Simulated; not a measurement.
# KH, r2SCAN: a self-consistent calculation at fixed positions

Program: an electronic-structure code (development build), plane waves with its own PAW datasets. The cell is a known structure type with other elements put in, at an estimated volume. It was generated, and needn't be a real material.

## Input

Lengths are in Å, energies in eV and positions fractional. Keys for the starting density, mixing and convergence are left out.

```yaml
crystal:
  lattice:
    - [0.0, 2.907851, 2.907851]
    - [2.907851, 0.0, 2.907851]
    - [2.907851, 2.907851, 0.0]
  atoms:
    - { symbol: K, position: [0.0, 0.0, 0.0] }
    - { symbol: H, position: [0.5, 0.5, 0.5] }
kpoints:
  mp_grid: { grid: [5, 5, 5], shift: [0.0, 0.0, 0.0] }
magnetization:
  spin_polarized: false
scf:
  occupations: { method: fermi_dirac }
  lower_state_search: "off"
hamiltonian:
  pseudopotentials: { kind: paw }
  xc: r2scan
basis:
  ecutwfc: 500
```

## Result

- Free energy: -1558.9947 eV per cell, -779.4973 eV per atom (its zero depends on the PAW datasets)
- Energy extrapolated to zero smearing: -1558.9947 eV per cell
- Valence electrons: 10
- k-points at the start of the run: 10
- Spin: not polarised

Electrons near each atom are the smooth valence density's integral over a sphere (radii in Å: K 1.40, H 0.66). The spheres may overlap, only waves up to 11 Å⁻¹ are summed, and the values aren't ionic charges.

| Atom | Electrons |
|---|---|
| K 1 | 7.82 |
| H 2 | 0.60 |

Long-wave Fourier components of the smooth valence density, as its integral over the cell times exp(-iG·r), in electrons:

| h k l | d, Å | Re | Im |
|---|---|---|---|
| 0 0 1 | 3.358 | 4.61 | 0.00 |
| 0 1 0 | 3.358 | 4.61 | 0.00 |
| 1 0 0 | 3.358 | 4.61 | 0.00 |
| 1 1 1 | 3.358 | 4.61 | 0.00 |
| 0 1 1 | 2.908 | 5.75 | 0.00 |
| 1 0 1 | 2.908 | 5.75 | 0.00 |
| 1 1 0 | 2.908 | 5.75 | 0.00 |
| 0 1 -1 | 2.056 | 3.56 | 0.00 |
| 1 0 -1 | 2.056 | 3.56 | 0.00 |
| 1 1 2 | 2.056 | 3.56 | 0.00 |
| 1 2 1 | 2.056 | 3.56 | 0.00 |
| 1 -1 0 | 2.056 | 3.56 | 0.00 |
| 2 1 1 | 2.056 | 3.56 | 0.00 |
| 0 1 2 | 1.754 | 1.88 | 0.00 |

This state isn't known to be the ground state.
